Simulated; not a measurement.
# Cu2Rh4Sn8, PBEsol: a self-consistent calculation at fixed positions

Program: an electronic-structure code (development build), plane waves with its own PAW datasets. The cell is a known structure type with other elements put in, at an estimated volume. It was generated, and needn't be a real material.

## Input

Lengths are in Å, energies in eV and positions fractional. Keys for the starting density, mixing and convergence are left out.

```yaml
crystal:
  lattice:
    - [0.0, 5.201624, 5.201624]
    - [5.201624, 0.0, 5.201624]
    - [5.201624, 5.201624, 0.0]
  atoms:
    - { symbol: Cu, position: [0.0, 0.0, 0.0] }
    - { symbol: Cu, position: [0.25, 0.25, 0.25] }
    - { symbol: Rh, position: [0.625, 0.625, 0.625] }
    - { symbol: Rh, position: [0.125, 0.625, 0.625] }
    - { symbol: Rh, position: [0.625, 0.625, 0.125] }
    - { symbol: Rh, position: [0.625, 0.125, 0.625] }
    - { symbol: Sn, position: [0.384, 0.384, 0.384] }
    - { symbol: Sn, position: [0.402, 0.866, 0.866] }
    - { symbol: Sn, position: [0.384, 0.384, 0.848] }
    - { symbol: Sn, position: [0.866, 0.402, 0.866] }
    - { symbol: Sn, position: [0.848, 0.384, 0.384] }
    - { symbol: Sn, position: [0.866, 0.866, 0.866] }
    - { symbol: Sn, position: [0.384, 0.848, 0.384] }
    - { symbol: Sn, position: [0.866, 0.866, 0.402] }
kpoints:
  mp_grid: { grid: [3, 3, 3], shift: [0.0, 0.0, 0.0] }
magnetization:
  spin_polarized: false
scf:
  occupations: { method: fermi_dirac }
  lower_state_search: "off"
hamiltonian:
  pseudopotentials: { kind: paw }
  xc: pbesol
basis:
  ecutwfc: 420
```

## Result

- Free energy: -86128.3345 eV per cell, -6152.0239 eV per atom (its zero depends on the PAW datasets)
- Energy extrapolated to zero smearing: -86128.1864 eV per cell
- Valence electrons: 218
- k-points at the start of the run: 4
- Spin: not polarised

Electrons near each atom are the smooth valence density's integral over a sphere (radii in Å: Cu 1.40, Rh 1.40, Sn 1.40). The spheres may overlap, only waves up to 11 Å⁻¹ are summed, and the values aren't ionic charges.

| Atom | Electrons |
|---|---|
| Cu 1 | 18.90 |
| Cu 2 | 18.90 |
| Rh 3 | 16.85 |
| Rh 4 | 16.85 |
| Rh 5 | 16.85 |
| Rh 6 | 16.85 |
| Sn 7 | 12.55 |
| Sn 8 | 12.55 |
| Sn 9 | 12.55 |
| Sn 10 | 12.55 |
| Sn 11 | 12.55 |
| Sn 12 | 12.55 |
| Sn 13 | 12.55 |
| Sn 14 | 12.55 |

Long-wave Fourier components of the smooth valence density, as its integral over the cell times exp(-iG·r), in electrons:

| h k l | d, Å | Re | Im |
|---|---|---|---|
| 0 0 1 | 6.006 | -9.33 | 9.33 |
| 0 1 0 | 6.006 | -9.33 | 9.33 |
| 1 0 0 | 6.006 | -9.33 | 9.33 |
| 1 1 1 | 6.006 | -9.33 | -9.33 |
| 0 1 -1 | 3.678 | 32.5 | 0.00 |
| 1 0 -1 | 3.678 | 32.5 | 0.00 |
| 1 1 2 | 3.678 | 32.5 | 0.00 |
| 1 2 1 | 3.678 | 32.5 | 0.00 |
| 1 -1 0 | 3.678 | 32.5 | 0.00 |
| 2 1 1 | 3.678 | 32.5 | 0.00 |
| 0 1 2 | 3.137 | 29.3 | 29.3 |
| 0 2 1 | 3.137 | 29.3 | 29.3 |
| 1 0 2 | 3.137 | 29.3 | 29.3 |
| 1 1 -1 | 3.137 | 29.3 | -29.3 |

This state isn't known to be the ground state.
